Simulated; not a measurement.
# Mn2Sn2, PBE: a self-consistent calculation at fixed positions

Program: an electronic-structure code (development build), plane waves with its own PAW datasets. The cell is a known structure type with other elements put in, at an estimated volume. It was generated, and needn't be a real material.

## Input

Lengths are in Å, energies in eV and positions fractional. Keys for the starting density, mixing and convergence are left out.

```yaml
crystal:
  lattice:
    - [1.964663, 3.402895, 0.0]
    - [-1.964663, 3.402895, 0.0]
    - [0.0, 0.0, 5.558317]
  atoms:
    - { symbol: Mn, position: [0.0, 0.0, 0.0] }
    - { symbol: Mn, position: [0.0, 0.0, 0.5] }
    - { symbol: Sn, position: [0.3333, 0.3334, 0.25] }
    - { symbol: Sn, position: [0.6666, 0.6667, 0.75] }
kpoints:
  mp_grid: { grid: [5, 5, 3], shift: [0.0, 0.0, 0.0] }
magnetization:
  spin_polarized: false
scf:
  occupations: { method: fermi_dirac }
  lower_state_search: "off"
hamiltonian:
  pseudopotentials: { kind: paw }
  xc: pbe
basis:
  ecutwfc: 420
```

## Result

- Free energy: -19844.0189 eV per cell, -4961.0047 eV per atom (its zero depends on the PAW datasets)
- Energy extrapolated to zero smearing: -19843.8745 eV per cell
- Valence electrons: 58
- k-points at the start of the run: 18
- Spin: not polarised

Electrons near each atom are the smooth valence density's integral over a sphere (radii in Å: Mn 1.40, Sn 1.40). The spheres may overlap, only waves up to 11 Å⁻¹ are summed, and the values aren't ionic charges.

| Atom | Electrons |
|---|---|
| Mn 1 | 14.58 |
| Mn 2 | 14.58 |
| Sn 3 | 12.44 |
| Sn 4 | 12.44 |

Long-wave Fourier components of the smooth valence density, as its integral over the cell times exp(-iG·r), in electrons:

| h k l | d, Å | Re | Im |
|---|---|---|---|
| 0 1 0 | 3.403 | 13.4 | 0.00 |
| 1 0 0 | 3.403 | 13.4 | 0.00 |
| 1 1 0 | 3.403 | 13.4 | 0.00 |
| 0 1 1 | 2.902 | -13.7 | 0.00 |
| 0 1 -1 | 2.902 | 13.7 | 0.00 |
| 1 0 1 | 2.902 | -13.7 | 0.00 |
| 1 0 -1 | 2.902 | 13.7 | 0.00 |
| 1 1 1 | 2.902 | 13.7 | 0.00 |
| 1 1 -1 | 2.902 | -13.7 | 0.00 |
| 0 0 2 | 2.779 | 4.43 | 0.00 |
| 0 1 2 | 2.152 | 21.7 | 0.00 |
| 0 1 -2 | 2.152 | 21.7 | 0.00 |
| 1 0 2 | 2.152 | 21.7 | 0.00 |
| 1 0 -2 | 2.152 | 21.7 | 0.00 |

This state isn't known to be the ground state.
